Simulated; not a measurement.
# Li2Ti4O8, PBE +U: a self-consistent calculation at fixed positions

Program: an electronic-structure code (development build), plane waves with its own PAW datasets. The cell is a known structure type with other elements put in, at an estimated volume. It was generated, and needn't be a real material.

## Input

Lengths are in Å, energies in eV and positions fractional. Keys for the starting density, mixing and convergence are left out.

```yaml
crystal:
  lattice:
    - [0.0, 4.15740151, 4.15740151]
    - [4.15740151, 0.0, 4.15740151]
    - [4.15740151, 4.15740151, 0.0]
  atoms:
    - { symbol: Li, position: [0.0, 0.0, 0.0], spin: 0.0 }
    - { symbol: Li, position: [0.25, 0.25, 0.25], spin: 0.0 }
    - { symbol: Ti, position: [0.625, 0.625, 0.625], spin: 1.0 }
    - { symbol: Ti, position: [0.125, 0.625, 0.625], spin: 1.0 }
    - { symbol: Ti, position: [0.625, 0.625, 0.125], spin: 1.0 }
    - { symbol: Ti, position: [0.625, 0.125, 0.625], spin: -1.0 }
    - { symbol: O, position: [0.3876, 0.3876, 0.3876], spin: 0.0 }
    - { symbol: O, position: [0.4128, 0.8624, 0.8624], spin: 0.0 }
    - { symbol: O, position: [0.3876, 0.3876, 0.8372], spin: 0.0 }
    - { symbol: O, position: [0.8624, 0.4128, 0.8624], spin: 0.0 }
    - { symbol: O, position: [0.8372, 0.3876, 0.3876], spin: 0.0 }
    - { symbol: O, position: [0.8624, 0.8624, 0.8624], spin: 0.0 }
    - { symbol: O, position: [0.3876, 0.8372, 0.3876], spin: 0.0 }
    - { symbol: O, position: [0.8624, 0.8624, 0.4128], spin: 0.0 }
kpoints:
  mp_grid: { grid: [4, 4, 4], shift: [0.0, 0.0, 0.0] }
magnetization:
  spin_polarized: true
scf:
  occupations: { method: fermi_dirac }
hamiltonian:
  pseudopotentials: { kind: paw }
  xc: pbe
  hubbard:
    projectors: all-electron-ortho-atomic
    sites: [{ species: Ti, l: d, u_eff: 3.94 }]
basis:
  ecutwfc: 420
```

## Result

- Free energy: -14954.1270 eV per cell, -1068.1519 eV per atom (its zero depends on the PAW datasets)
- Energy extrapolated to zero smearing: -14954.1134 eV per cell
- Valence electrons: 102
- k-points at the start of the run: 36 (the crystal's symmetry wasn't imposed)
- Spin: collinear
- Total spin moment of the cell: about 2.0 μB

Electrons near each atom are the smooth valence density's integral over a sphere (radii in Å: Li 1.40, Ti 1.40, O 0.95). The spheres may overlap, only waves up to 11 Å⁻¹ are summed, and the values aren't ionic charges. The spin moments are the program's own, from other spheres that don't overlap.

| Atom | Electrons | Spin moment, μB |
|---|---|---|
| Li 1 | 3.47 | 0.00 |
| Li 2 | 3.47 | 0.00 |
| Ti 3 | 12.00 | 0.55 |
| Ti 4 | 11.88 | 0.16 |
| Ti 5 | 11.88 | 0.16 |
| Ti 6 | 12.00 | 0.58 |
| O 7 | 5.82 | -0.01 |
| O 8 | 5.82 | -0.01 |
| O 9 | 5.82 | -0.01 |
| O 10 | 5.82 | -0.02 |
| O 11 | 5.82 | -0.01 |
| O 12 | 5.82 | -0.01 |
| O 13 | 5.82 | -0.02 |
| O 14 | 5.82 | -0.01 |

Long-wave Fourier components of the smooth valence density, as its integral over the cell times exp(-iG·r), in electrons:

| h k l | d, Å | Re | Im |
|---|---|---|---|
| 0 0 1 | 4.801 | -14.6 | 14.6 |
| 0 1 0 | 4.801 | -14.5 | 14.5 |
| 1 0 0 | 4.801 | -14.6 | 14.6 |
| 1 1 1 | 4.801 | -14.5 | -14.5 |
| 0 1 1 | 4.157 | 0.00 | 0.04 |
| 1 0 1 | 4.157 | 0.00 | -0.26 |
| 1 1 0 | 4.157 | 0.00 | 0.04 |
| 0 1 -1 | 2.940 | 4.63 | 0.00 |
| 1 0 -1 | 2.940 | 4.82 | 0.00 |
| 1 1 2 | 2.940 | 4.60 | 0.00 |
| 1 2 1 | 2.940 | 4.49 | 0.00 |
| 1 -1 0 | 2.940 | 4.63 | 0.00 |
| 2 1 1 | 2.940 | 4.60 | 0.00 |
| 0 1 2 | 2.507 | 9.47 | 9.47 |

This state isn't known to be the ground state.
